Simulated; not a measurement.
# NiTiSn, a composed functional: a self-consistent calculation at fixed positions

Program: an electronic-structure code (development build), plane waves with its own PAW datasets. The cell is a crystal's, with a point defect. It was generated, and needn't be a real material.

## Input

Lengths are in Å, energies in eV and positions fractional. Keys for the starting density, mixing and convergence are left out.

```yaml
crystal:
  lattice:
    - [-0.029811, 3.02504, 3.134007]
    - [2.957882, 0.015344, 3.088853]
    - [2.972095, 2.994099, 0.00113]
  atoms:
    - { symbol: Ni, position: [0.465007, 0.482398, 0.462612] }
    - { symbol: Ti, position: [0.182683, 0.251907, 0.252584] }
    - { symbol: Sn, position: [0.004811, 0.928539, 0.034599] }
kpoints:
  mp_grid: { grid: [5, 5, 5], shift: [0.0, 0.5, 0.5] }
magnetization:
  spin_polarized: false
scf:
  occupations: { method: fermi_dirac }
  lower_state_search: "off"
hamiltonian:
  pseudopotentials: { kind: paw }
  xc: { exchange: r2scan, correlation: pbe }
basis:
  ecutwfc: 500
```

## Result

- Free energy: -14385.6746 eV per cell, -4795.2249 eV per atom (its zero depends on the PAW datasets)
- Energy extrapolated to zero smearing: -14385.6378 eV per cell
- Valence electrons: 44
- k-points at the start of the run: 63
- Spin: not polarised

Electrons near each atom are the smooth valence density's integral over a sphere (radii in Å: Ni 1.38, Ti 1.40, Sn 1.40). The spheres may overlap, only waves up to 11 Å⁻¹ are summed, and the values aren't ionic charges.

| Atom | Electrons |
|---|---|
| Ni 1 | 17.59 |
| Ti 2 | 11.15 |
| Sn 3 | 12.61 |

Long-wave Fourier components of the smooth valence density, as its integral over the cell times exp(-iG·r), in electrons:

| h k l | d, Å | Re | Im |
|---|---|---|---|
| 1 0 0 | 3.538 | -1.59 | -10.9 |
| 1 1 1 | 3.492 | -6.38 | 1.47 |
| 0 0 1 | 3.491 | -5.28 | -13.5 |
| 0 1 0 | 3.470 | -6.33 | -5.64 |
| 1 1 0 | 3.110 | 13.9 | 4.92 |
| 1 0 1 | 3.002 | 13.5 | 1.10 |
| 0 1 1 | 2.980 | 13.4 | 6.71 |
| 2 1 1 | 2.176 | 17.3 | 12.8 |
| 1 0 -1 | 2.167 | 21.8 | 3.19 |
| 0 1 -1 | 2.144 | 20.7 | 2.16 |
| 1 2 1 | 2.136 | 17.9 | 12.2 |
| 1 -1 0 | 2.120 | 20.6 | 0.79 |
| 1 1 2 | 2.109 | 18.0 | 9.68 |
| 2 1 0 | 1.878 | -7.30 | -0.42 |

This state isn't known to be the ground state.
